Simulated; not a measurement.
# Ca4Au2H6, PBE: a self-consistent calculation at fixed positions

Program: an electronic-structure code (development build), plane waves with its own PAW datasets. The cell is a known structure type with other elements put in, then strained and with its atoms displaced. It was generated, and needn't be a real material.

## Input

Lengths are in Å, energies in eV and positions fractional. Keys for the starting density, mixing and convergence are left out.

```yaml
crystal:
  lattice:
    - [7.79512, 0.023843, -0.058254]
    - [-3.876911, 6.794398, -0.049174]
    - [-0.029077, -0.04513, 3.856473]
  atoms:
    - { symbol: Ca, position: [0.993439, 0.992497, 0.527042] }
    - { symbol: Ca, position: [0.513172, 0.505054, 0.001093] }
    - { symbol: Ca, position: [0.989537, 0.491086, 0.010087] }
    - { symbol: Ca, position: [0.503299, 0.00426, 0.00575] }
    - { symbol: Au, position: [0.346157, 0.67313, 0.035613] }
    - { symbol: Au, position: [0.668033, 0.338945, 0.009453] }
    - { symbol: H, position: [0.163081, 0.311162, 0.010399] }
    - { symbol: H, position: [0.846645, 0.172046, 0.974339] }
    - { symbol: H, position: [0.667949, 0.842049, 0.998288] }
    - { symbol: H, position: [0.818721, 0.66622, 0.000325] }
    - { symbol: H, position: [0.166002, 0.831692, 0.00161] }
    - { symbol: H, position: [0.327401, 0.166816, 0.015833] }
kpoints:
  mp_grid: { grid: [3, 3, 5], shift: [0.0, 0.5, 0.5] }
magnetization:
  spin_polarized: false
scf:
  occupations: { method: fermi_dirac }
  lower_state_search: "off"
hamiltonian:
  pseudopotentials: { kind: paw }
  xc: pbe
basis:
  ecutwfc: 420
```

## Result

- Free energy: -33652.9541 eV per cell, -2804.4128 eV per atom (its zero depends on the PAW datasets)
- Energy extrapolated to zero smearing: -33652.9136 eV per cell
- Valence electrons: 84
- k-points at the start of the run: 23
- Spin: not polarised

Electrons near each atom are the smooth valence density's integral over a sphere (radii in Å: Ca 1.40, Au 1.40, H 0.66). The spheres may overlap, only waves up to 11 Å⁻¹ are summed, and the values aren't ionic charges.

| Atom | Electrons |
|---|---|
| Ca 1 | 8.20 |
| Ca 2 | 9.41 |
| Ca 3 | 9.19 |
| Ca 4 | 9.21 |
| Au 5 | 18.25 |
| Au 6 | 18.47 |
| H 7 | 0.59 |
| H 8 | 0.62 |
| H 9 | 0.62 |
| H 10 | 0.64 |
| H 11 | 0.61 |
| H 12 | 0.61 |

Long-wave Fourier components of the smooth valence density, as its integral over the cell times exp(-iG·r), in electrons:

| h k l | d, Å | Re | Im |
|---|---|---|---|
| 0 1 0 | 6.805 | -16.2 | 0.51 |
| 1 0 0 | 6.781 | -17.4 | 2.60 |
| 1 -1 0 | 6.747 | -15.2 | -0.45 |
| 1 1 0 | 3.931 | 26.7 | -3.31 |
| 1 -2 0 | 3.911 | 26.6 | 0.40 |
| 2 -1 0 | 3.897 | 26.6 | -0.83 |
| 0 0 1 | 3.855 | 47.3 | -3.56 |
| 0 2 0 | 3.402 | 8.63 | 1.44 |
| 2 0 0 | 3.390 | 10.4 | 0.97 |
| 0 1 -1 | 3.388 | -25.8 | -3.50 |
| 1 0 -1 | 3.387 | -23.0 | -1.34 |
| 2 -2 0 | 3.373 | 7.59 | -0.32 |
| 1 -1 -1 | 3.349 | -24.8 | -3.71 |
| 1 -1 1 | 3.345 | -21.4 | 2.63 |

This state isn't known to be the ground state.
